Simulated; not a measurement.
# CuMn2P2O8Ni, RPBE: a self-consistent calculation at fixed positions

Program: an electronic-structure code (development build), plane waves with its own PAW datasets. The cell is a crystal's, with a point defect. It was generated, and needn't be a real material.

## Input

Lengths are in Å, energies in eV and positions fractional. Keys for the starting density, mixing and convergence are left out.

```yaml
crystal:
  lattice:
    - [5.056327, -0.000854, 0.002725]
    - [2.021323, 5.277435, 0.001933]
    - [0.415369, 2.037441, 6.593478]
  atoms:
    - { symbol: Cu, position: [0.513223, 0.970923, 0.507843] }
    - { symbol: Mn, position: [0.232379, 0.728391, 0.178449] }
    - { symbol: Mn, position: [0.795025, 0.256811, 0.818298] }
    - { symbol: P, position: [0.858812, 0.345353, 0.281936] }
    - { symbol: P, position: [0.161571, 0.664025, 0.703232] }
    - { symbol: O, position: [0.143366, 0.340671, 0.323891] }
    - { symbol: O, position: [0.818248, 0.66836, 0.663741] }
    - { symbol: O, position: [0.688393, 0.245356, 0.475644] }
    - { symbol: O, position: [0.256806, 0.785896, 0.504659] }
    - { symbol: O, position: [0.909095, 0.126191, 0.162508] }
    - { symbol: O, position: [0.059868, 0.873842, 0.883855] }
    - { symbol: O, position: [0.687148, 0.624132, 0.170883] }
    - { symbol: O, position: [0.362538, 0.36294, 0.820862] }
    - { symbol: Ni, position: [0.410077, 0.999187, 0.824193] }
kpoints:
  mp_grid: { grid: [4, 4, 3], shift: [0.0, 0.5, 0.5] }
magnetization:
  spin_polarized: false
scf:
  occupations: { method: gaussian, width: 0.102 }
  lower_state_search: "off"
hamiltonian:
  pseudopotentials: { kind: paw }
  xc: rpbe
total_charge: 1
basis:
  ecutwfc: 420
```

## Result

- Free energy: -26353.6856 eV per cell, -1882.4061 eV per atom (its zero depends on the PAW datasets)
- Energy extrapolated to zero smearing: -26353.6217 eV per cell
- Valence electrons: 124
- k-points at the start of the run: 24
- Spin: not polarised

Electrons near each atom are the smooth valence density's integral over a sphere (radii in Å: Cu 1.40, Mn 1.40, P 1.39, O 0.95, Ni 1.38). The spheres may overlap, only waves up to 11 Å⁻¹ are summed, and the values aren't ionic charges.

| Atom | Electrons |
|---|---|
| Cu 1 | 18.82 |
| Mn 2 | 13.90 |
| Mn 3 | 14.05 |
| P 4 | 9.57 |
| P 5 | 7.51 |
| O 6 | 5.90 |
| O 7 | 5.66 |
| O 8 | 5.77 |
| O 9 | 5.91 |
| O 10 | 5.74 |
| O 11 | 5.61 |
| O 12 | 5.88 |
| O 13 | 5.77 |
| Ni 14 | 17.38 |

Long-wave Fourier components of the smooth valence density, as its integral over the cell times exp(-iG·r), in electrons:

| h k l | d, Å | Re | Im |
|---|---|---|---|
| 0 0 1 | 6.593 | -4.96 | 13.9 |
| 0 1 0 | 5.042 | 23.0 | 2.68 |
| 0 1 1 | 4.737 | 2.82 | 13.6 |
| 1 0 0 | 4.716 | -14.4 | -5.46 |
| 1 1 0 | 4.290 | 2.38 | -10.1 |
| 1 1 1 | 3.989 | 17.7 | -14.4 |
| 1 0 -1 | 3.932 | 19.7 | 8.52 |
| 1 0 1 | 3.746 | 8.92 | -17.5 |
| 0 1 -1 | 3.533 | -15.9 | -16.9 |
| 1 1 -1 | 3.300 | 19.0 | 9.84 |
| 0 0 2 | 3.296 | -13.3 | 9.97 |
| 0 1 2 | 3.231 | 41.0 | 17.3 |
| 1 -1 0 | 2.958 | -41.6 | -3.71 |
| 1 -1 -1 | 2.934 | -2.92 | 3.44 |

This state isn't known to be the ground state.
